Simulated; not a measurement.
# S3Ag, r2SCAN: a self-consistent calculation at fixed positions

Program: an electronic-structure code (development build), plane waves with its own PAW datasets. The system is an isolated atom, molecule or cluster in a periodic box.

## Input

Lengths are in Å, energies in eV and positions fractional. Keys for the starting density, mixing and convergence are left out.

```yaml
crystal:
  lattice:
    - [16.357327, 0.0, 0.0]
    - [0.0, 16.357327, 0.0]
    - [0.0, 0.0, 16.357327]
  atoms:
    - { symbol: S, position: [0.397074223, 0.380699407, 0.451405838] }
    - { symbol: S, position: [0.397074223, 0.619300593, 0.451405838] }
    - { symbol: S, position: [0.531946048, 0.5, 0.656910154] }
    - { symbol: Ag, position: [0.5, 0.5, 0.5] }
kpoints:
  mp_grid: { grid: [1, 1, 1], shift: [0.0, 0.0, 0.0] }
magnetization:
  spin_polarized: false
scf:
  occupations: { method: fermi_dirac }
  lower_state_search: "off"
hamiltonian:
  pseudopotentials: { kind: paw }
  xc: r2scan
total_charge: -1
basis:
  ecutwfc: 500
```

## Result

- Free energy: -10317.4774 eV per cell, -2579.3693 eV per atom (its zero depends on the PAW datasets)
- Energy extrapolated to zero smearing: -10317.1904 eV per cell
- Valence electrons: 38
- k-points at the start of the run: 1
- Spin: not polarised

Electrons near each atom are the smooth valence density's integral over a sphere (radii in Å: S 1.32, Ag 1.40). The spheres may overlap, only waves up to 11 Å⁻¹ are summed, and the values aren't ionic charges.

| Atom | Electrons |
|---|---|
| S 1 | 4.88 |
| S 2 | 4.88 |
| S 3 | 4.92 |
| Ag 4 | 17.78 |

Long-wave Fourier components of the smooth valence density, as its integral over the cell times exp(-iG·r), in electrons:

| h k l | d, Å | Re | Im |
|---|---|---|---|
| 0 0 1 | 16.357 | -33.7 | 1.47 |
| 0 1 0 | 16.357 | -33.8 | 0.00 |
| 1 0 0 | 16.357 | -34.4 | -6.20 |
| 0 1 1 | 11.566 | 29.9 | -2.38 |
| 0 1 -1 | 11.566 | 29.9 | 2.38 |
| 1 0 1 | 11.566 | 27.4 | 4.16 |
| 1 0 -1 | 11.566 | 33.7 | 8.23 |
| 1 1 0 | 11.566 | 31.1 | 4.09 |
| 1 -1 0 | 11.566 | 31.1 | 4.09 |
| 1 1 1 | 9.444 | -25.0 | -1.52 |
| 1 1 -1 | 9.444 | -30.0 | -6.94 |
| 1 -1 1 | 9.444 | -25.0 | -1.52 |
| 1 -1 -1 | 9.444 | -30.0 | -6.94 |
| 0 0 2 | 8.179 | 24.6 | 1.21 |

This state isn't known to be the ground state.
